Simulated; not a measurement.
# O5Li5Bi, r2SCAN: a self-consistent calculation at fixed positions

Program: an electronic-structure code (development build), plane waves with its own PAW datasets. The cell is a slab in vacuum. It was generated, and needn't be a real material.

## Input

Lengths are in Å, energies in eV and positions fractional. Keys for the starting density, mixing and convergence are left out.

```yaml
crystal:
  lattice:
    - [5.664553, 0.0, 0.0]
    - [0.060744, 4.173046, 0.0]
    - [0.0, 0.0, 12.680643]
  atoms:
    - { symbol: O, position: [0.175876, 0.07312, 0.337968] }
    - { symbol: O, position: [0.451106, 0.586621, 0.196561] }
    - { symbol: Li, position: [0.45422, 0.076567, 0.164097] }
    - { symbol: Bi, position: [0.202027, 0.613612, 0.32115] }
    - { symbol: Li, position: [0.740239, 0.571945, 0.096372] }
    - { symbol: O, position: [0.709575, 0.096444, 0.061202] }
    - { symbol: Li, position: [0.671698, 0.58676, 0.314555] }
    - { symbol: Li, position: [0.178591, 0.557509, 0.079214] }
    - { symbol: O, position: [0.949501, 0.599395, 0.206982] }
    - { symbol: O, position: [0.210926, 0.071094, 0.052305] }
    - { symbol: Li, position: [0.992722, 0.069059, 0.177351] }
kpoints:
  mp_grid: { grid: [3, 4, 1], shift: [0.5, 0.0, 0.0] }
magnetization:
  spin_polarized: false
scf:
  occupations: { method: fermi_dirac }
  lower_state_search: "off"
hamiltonian:
  pseudopotentials: { kind: paw }
  xc: r2scan
basis:
  ecutwfc: 500
```

## Result

- Free energy: -16278.9842 eV per cell, -1479.9077 eV per atom (its zero depends on the PAW datasets)
- Energy extrapolated to zero smearing: -16278.9190 eV per cell
- Valence electrons: 60
- k-points at the start of the run: 7
- Spin: not polarised

Electrons near each atom are the smooth valence density's integral over a sphere (radii in Å: O 0.95, Li 1.40, Bi 1.40). The spheres may overlap, only waves up to 11 Å⁻¹ are summed, and the values aren't ionic charges.

| Atom | Electrons |
|---|---|
| O 1 | 5.72 |
| O 2 | 5.68 |
| Li 3 | 3.36 |
| Bi 4 | 13.23 |
| Li 5 | 3.37 |
| O 6 | 5.41 |
| Li 7 | 2.94 |
| Li 8 | 3.00 |
| O 9 | 5.75 |
| O 10 | 5.43 |
| Li 11 | 3.26 |

Long-wave Fourier components of the smooth valence density, as its integral over the cell times exp(-iG·r), in electrons:

| h k l | d, Å | Re | Im |
|---|---|---|---|
| 0 0 1 | 12.681 | 12.2 | -44.0 |
| 0 0 2 | 6.340 | -13.4 | -6.16 |
| 1 0 0 | 5.664 | 5.95 | -14.9 |
| 1 0 1 | 5.171 | -14.4 | 1.52 |
| 1 0 -1 | 5.171 | 10.0 | 11.2 |
| 0 0 3 | 4.227 | 9.20 | -3.92 |
| 1 0 2 | 4.224 | 8.57 | 10.3 |
| 1 0 -2 | 4.224 | -13.5 | 2.24 |
| 0 1 0 | 4.173 | -4.50 | 5.71 |
| 0 1 1 | 3.964 | 13.7 | 3.71 |
| 0 1 -1 | 3.964 | -1.92 | -13.1 |
| 0 1 2 | 3.486 | 9.70 | -13.2 |
| 0 1 -2 | 3.486 | 16.8 | -6.98 |
| 1 0 3 | 3.388 | 5.45 | -11.1 |

This state isn't known to be the ground state.
